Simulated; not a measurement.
# Nd2Cl2O4H4, PBE: a self-consistent calculation at fixed positions

Program: an electronic-structure code (development build), plane waves with its own PAW datasets. The cell is a slab in vacuum. It was generated, and needn't be a real material.

## Input

Lengths are in Å, energies in eV and positions fractional. Keys for the starting density, mixing and convergence are left out.

```yaml
crystal:
  lattice:
    - [6.283095, 0.0, 0.0]
    - [-2.814885, -6.30524, 0.0]
    - [0.0, 0.0, 16.819742]
  atoms:
    - { symbol: Nd, position: [0.303693, 0.147651, 0.171501] }
    - { symbol: Nd, position: [0.678117, 0.852127, 0.054159] }
    - { symbol: Cl, position: [0.234875, 0.429796, 0.056123] }
    - { symbol: Cl, position: [0.750007, 0.557564, 0.172974] }
    - { symbol: O, position: [0.099206, 0.915464, 0.060652] }
    - { symbol: O, position: [0.891852, 0.071977, 0.171086] }
    - { symbol: H, position: [0.092207, 0.768598, 0.057786] }
    - { symbol: H, position: [0.856263, 0.19037, 0.175571] }
    - { symbol: O, position: [0.562699, 0.162509, 0.057864] }
    - { symbol: O, position: [0.400848, 0.813976, 0.171743] }
    - { symbol: H, position: [0.69106, 0.284668, 0.054533] }
    - { symbol: H, position: [0.26435, 0.700918, 0.172161] }
kpoints:
  mp_grid: { grid: [3, 3, 1], shift: [0.5, 0.5, 0.0] }
magnetization:
  spin_polarized: false
scf:
  occupations: { method: fermi_dirac }
  lower_state_search: "off"
hamiltonian:
  pseudopotentials: { kind: paw }
  xc: pbe
basis:
  ecutwfc: 420
```

## Result

- Free energy: -19160.1402 eV per cell, -1596.6783 eV per atom (its zero depends on the PAW datasets)
- Energy extrapolated to zero smearing: -19159.4621 eV per cell
- Valence electrons: 70
- k-points at the start of the run: 5
- Spin: not polarised

Electrons near each atom are the smooth valence density's integral over a sphere (radii in Å: Nd 1.40, Cl 1.28, O 0.95, H 0.66). The spheres may overlap, only waves up to 11 Å⁻¹ are summed, and the values aren't ionic charges.

| Atom | Electrons |
|---|---|
| Nd 1 | 11.35 |
| Nd 2 | 11.33 |
| Cl 3 | 6.19 |
| Cl 4 | 6.18 |
| O 5 | 5.76 |
| O 6 | 5.82 |
| H 7 | 0.98 |
| H 8 | 1.15 |
| O 9 | 5.85 |
| O 10 | 5.83 |
| H 11 | 1.25 |
| H 12 | 1.27 |

Long-wave Fourier components of the smooth valence density, as the integral over the cell of the density times exp(-iG·r), in electrons:

| h k l | d, Å | Re | Im |
|---|---|---|---|
| 0 0 1 | 16.820 | 48.4 | -42.2 |
| 0 0 2 | 8.410 | 6.54 | -48.2 |
| 0 1 0 | 6.305 | 17.6 | 0.42 |
| 0 1 1 | 5.904 | 10.8 | -8.64 |
| 0 1 -1 | 5.904 | 14.1 | 12.5 |
| 1 0 0 | 5.737 | -7.78 | -1.23 |
| 0 0 3 | 5.607 | -15.2 | -23.0 |
| 1 -1 0 | 5.505 | 7.88 | 0.05 |
| 1 0 1 | 5.430 | -8.09 | 4.80 |
| 1 0 -1 | 5.430 | -3.21 | -3.78 |
| 1 -1 1 | 5.232 | 2.52 | -2.56 |
| 1 -1 -1 | 5.232 | 7.96 | 7.18 |
| 0 1 2 | 5.045 | 1.69 | -8.23 |
| 0 1 -2 | 5.045 | 2.53 | 17.0 |

This state isn't known to be the ground state. Spin polarisation was switched off, and a magnetic state may lie much lower.
